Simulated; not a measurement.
# Na6O5Pb, a composed functional: a self-consistent calculation at fixed positions

Program: an electronic-structure code (development build), plane waves with its own PAW datasets. The cell is a slab in vacuum. It was generated, and needn't be a real material.

## Input

Lengths are in Å, energies in eV and positions fractional. Keys for the starting density, mixing and convergence are left out.

```yaml
crystal:
  lattice:
    - [6.264826, 0.0, 0.0]
    - [-1.339396, 6.018418, 0.0]
    - [0.0, 0.0, 20.71556091]
  atoms:
    - { symbol: Na, position: [0.050485, 0.541126, 0.42295024] }
    - { symbol: Na, position: [0.437077, 0.939347, 0.42181442] }
    - { symbol: Na, position: [0.170663, 0.173699, 0.51073539] }
    - { symbol: Na, position: [0.790957, 0.791795, 0.50890495] }
    - { symbol: O, position: [0.586862, 0.987033, 0.57681861] }
    - { symbol: O, position: [0.778689, 0.244815, 0.41558386] }
    - { symbol: O, position: [0.03656, 0.437804, 0.57895296] }
    - { symbol: O, position: [0.514641, 0.525002, 0.50949104] }
    - { symbol: O, position: [0.103813, 0.891201, 0.45119426] }
    - { symbol: Na, position: [0.738956, 0.303662, 0.51861218] }
    - { symbol: Na, position: [0.547853, 0.465649, 0.41031957] }
    - { symbol: Pb, position: [0.362577, 0.683768, 0.58968043] }
kpoints:
  mp_grid: { grid: [3, 3, 1], shift: [0.5, 0.0, 0.0] }
magnetization:
  spin_polarized: false
scf:
  occupations: { method: fermi_dirac, width: 0.1073 }
  lower_state_search: "off"
hamiltonian:
  pseudopotentials: { kind: paw }
  xc: { exchange: { pbe: 0.29, slater: 0.71 }, correlation: pbesol }
efield:
  axis: 3
  dipole_correction: true
basis:
  ecutwfc: 420
```

## Result

- Free energy: -23200.5795 eV per cell, -1933.3816 eV per atom (its zero depends on the PAW datasets)
- Energy extrapolated to zero smearing: -23200.4645 eV per cell
- Valence electrons: 98
- k-points at the start of the run: 5
- Spin: not polarised

Electrons near each atom are the smooth valence density's integral over a sphere (radii in Å: Na 1.40, O 0.95, Pb 1.40). The spheres may overlap, only waves up to 11 Å⁻¹ are summed, and the values aren't ionic charges.

| Atom | Electrons |
|---|---|
| Na 1 | 8.45 |
| Na 2 | 8.38 |
| Na 3 | 8.43 |
| Na 4 | 8.54 |
| O 5 | 5.45 |
| O 6 | 5.44 |
| O 7 | 5.38 |
| O 8 | 5.55 |
| O 9 | 5.48 |
| Na 10 | 8.63 |
| Na 11 | 8.51 |
| Pb 12 | 11.97 |

Long-wave Fourier components of the smooth valence density, as the integral over the cell of the density times exp(-iG·r), in electrons:

| h k l | d, Å | Re | Im |
|---|---|---|---|
| 0 0 1 | 20.716 | -89.0 | -2.38 |
| 0 0 2 | 10.358 | 65.0 | 4.21 |
| 0 0 3 | 6.905 | -34.0 | -4.82 |
| 1 0 0 | 6.115 | -8.72 | 1.47 |
| 0 1 0 | 6.018 | -10.1 | 3.61 |
| 1 0 1 | 5.865 | 10.3 | -3.80 |
| 1 0 -1 | 5.865 | 3.41 | -0.56 |
| 0 1 1 | 5.779 | 4.12 | -2.54 |
| 0 1 -1 | 5.779 | 12.6 | -2.67 |
| 1 0 2 | 5.266 | -7.02 | 6.90 |
| 1 0 -2 | 5.266 | 2.80 | 1.15 |
| 0 1 2 | 5.204 | 2.27 | 0.05 |
| 0 1 -2 | 5.204 | -10.2 | -0.09 |
| 0 0 4 | 5.179 | 4.96 | 3.58 |

This state isn't known to be the ground state.
